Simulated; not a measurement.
# Zn2N2O6, a composed functional: a self-consistent calculation at fixed positions

Program: an electronic-structure code (development build), plane waves with its own PAW datasets. The cell is a known structure type with other elements put in, at an estimated volume. It was generated, and needn't be a real material.

## Input

Lengths are in Å, energies in eV and positions fractional. Keys for the starting density, mixing and convergence are left out.

```yaml
crystal:
  lattice:
    - [4.701117, 0.0, 0.0]
    - [-2.350559, 4.071294, 0.0]
    - [-2.350559, 1.357098, 5.060339]
  atoms:
    - { symbol: Zn, position: [0.0, 0.0, 0.0] }
    - { symbol: Zn, position: [0.5, 0.5, 0.5] }
    - { symbol: "N", position: [0.25, 0.75, 0.75] }
    - { symbol: "N", position: [0.75, 0.25, 0.25] }
    - { symbol: O, position: [0.5264, 0.75, 0.75] }
    - { symbol: O, position: [0.25, 0.0264, 0.75] }
    - { symbol: O, position: [0.9736, 0.4736, 0.75] }
    - { symbol: O, position: [0.4736, 0.25, 0.25] }
    - { symbol: O, position: [0.75, 0.9736, 0.25] }
    - { symbol: O, position: [0.0264, 0.5264, 0.25] }
kpoints:
  mp_grid: { grid: [3, 3, 2], shift: [0, 0, 0] }
magnetization:
  spin_polarized: false
scf:
  occupations: { method: fermi_dirac }
hamiltonian:
  pseudopotentials: { kind: paw }
  xc: { exchange: pbe, correlation: pbe, exx: { coeff: 0.173 } }
basis:
  ecutwfc: 420
```

## Result

The hybrid ran on the mesh above. Its free energy and density were then corrected to a 5×5×4 mesh, by adding the change that a PBE run showed between the two meshes.

- Free energy: -10798.0620 eV per cell, -1079.8062 eV per atom (its zero depends on the PAW datasets)
- Valence electrons: 70
- k-points at the start of the run: 8
- Spin: not polarised

Electrons near each atom are the smooth valence density's integral over a sphere (radii in Å: Zn 1.40, N 1.02, O 0.95). The spheres may overlap, only waves up to 11 Å⁻¹ are summed, and the values aren't ionic charges.

| Atom | Electrons |
|---|---|
| Zn 1 | 11.37 |
| Zn 2 | 11.37 |
| N 3 | 6.37 |
| N 4 | 6.37 |
| O 5 | 5.97 |
| O 6 | 5.97 |
| O 7 | 5.96 |
| O 8 | 5.97 |
| O 9 | 5.97 |
| O 10 | 5.96 |

Long-wave Fourier components of the smooth valence density, as its integral over the cell times exp(-iG·r), in electrons:

| h k l | d, Å | Re | Im |
|---|---|---|---|
| 0 1 1 | 3.588 | 4.93 | 0.00 |
| 1 -1 0 | 3.588 | 4.93 | 0.00 |
| 1 0 -1 | 3.588 | 4.93 | 0.00 |
| 0 1 -1 | 2.776 | 27.1 | 0.00 |
| 1 0 1 | 2.776 | 27.1 | 0.00 |
| 1 -1 -2 | 2.776 | 27.1 | 0.00 |
| 0 0 2 | 2.530 | -12.8 | 0.00 |
| 1 1 0 | 2.351 | 10.0 | 0.00 |
| 1 -2 -1 | 2.351 | 10.0 | 0.00 |
| 2 -1 -1 | 2.351 | 10.0 | 0.00 |
| 1 1 1 | 2.132 | 15.1 | 0.00 |
| 1 1 -1 | 2.132 | -15.1 | 0.00 |
| 1 -2 0 | 2.132 | 15.1 | 0.00 |
| 1 -2 -2 | 2.132 | -15.1 | 0.00 |

This state isn't known to be the ground state.
